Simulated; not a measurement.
# ScAsSb2Nb2Se4, PBE: a self-consistent calculation at fixed positions

Program: an electronic-structure code (development build), plane waves with its own PAW datasets. The cell is a stack of two films. It was generated, and needn't be a real material.

## Input

Lengths are in Å, energies in eV and positions fractional. Keys for the starting density, mixing and convergence are left out.

```yaml
crystal:
  lattice:
    - [3.949963, 0.004465, -0.015378]
    - [1.978848, 3.401619, -0.01312]
    - [-0.072635, -0.029617, 18.314723]
  atoms:
    - { symbol: Sc, position: [0.290197, 0.727722, 0.116404] }
    - { symbol: As, position: [0.656941, 0.972221, 0.034001] }
    - { symbol: Sb, position: [0.30093, 0.696557, 0.362881] }
    - { symbol: Sb, position: [0.948382, 0.328563, 0.748356] }
    - { symbol: Nb, position: [0.606423, 0.975789, 0.550186], spin: 1.0 }
    - { symbol: Nb, position: [0.273262, 0.685075, 0.933997], spin: 1.0 }
    - { symbol: Se, position: [0.894036, 0.326112, 0.470266] }
    - { symbol: Se, position: [0.579274, 0.94596, 0.872026] }
    - { symbol: Se, position: [0.556787, 0.9943, 0.23635] }
    - { symbol: Se, position: [0.268806, 0.657612, 0.628421] }
kpoints:
  mp_grid: { grid: [5, 5, 1], shift: [0.0, 0.5, 0.5] }
magnetization:
  spin_polarized: true
scf:
  occupations: { method: fermi_dirac }
hamiltonian:
  pseudopotentials: { kind: paw }
  xc: pbe
basis:
  ecutwfc: 420
```

## Result

- Free energy: -50942.7119 eV per cell, -5094.2712 eV per atom (its zero depends on the PAW datasets)
- Energy extrapolated to zero smearing: -50942.5407 eV per cell
- Valence electrons: 146
- k-points at the start of the run: 13
- Spin: collinear, with every site's spin moment under 0.01 μB

Electrons near each atom are the smooth valence density's integral over a sphere (radii in Å: Sc 1.40, As 1.40, Sb 1.40, Nb 1.40, Se 1.40). The spheres may overlap, only waves up to 11 Å⁻¹ are summed, and the values aren't ionic charges.

| Atom | Electrons |
|---|---|
| Sc 1 | 9.44 |
| As 2 | 14.16 |
| Sb 3 | 12.78 |
| Sb 4 | 12.82 |
| Nb 5 | 11.22 |
| Nb 6 | 11.38 |
| Se 7 | 15.13 |
| Se 8 | 15.34 |
| Se 9 | 14.82 |
| Se 10 | 15.07 |

Long-wave Fourier components of the smooth valence density, as its integral over the cell times exp(-iG·r), in electrons:

| h k l | d, Å | Re | Im |
|---|---|---|---|
| 0 0 1 | 18.314 | -1.83 | 6.39 |
| 0 0 2 | 9.157 | 13.6 | 2.19 |
| 0 0 3 | 6.105 | -1.92 | 9.27 |
| 0 0 4 | 4.579 | -1.35 | -0.08 |
| 0 0 5 | 3.663 | -3.52 | -11.3 |
| 1 1 0 | 3.419 | -1.92 | 2.74 |
| 1 0 0 | 3.412 | -22.2 | -1.23 |
| 0 1 0 | 3.399 | 17.5 | 21.3 |
| 1 1 -1 | 3.366 | -18.9 | 15.5 |
| 1 0 -1 | 3.357 | -15.5 | -8.78 |
| 1 1 1 | 3.356 | -8.53 | 13.5 |
| 1 0 1 | 3.351 | -17.8 | 15.8 |
| 0 1 -1 | 3.344 | 14.5 | 22.5 |
| 0 1 1 | 3.340 | 25.9 | 2.59 |

This state isn't known to be the ground state.
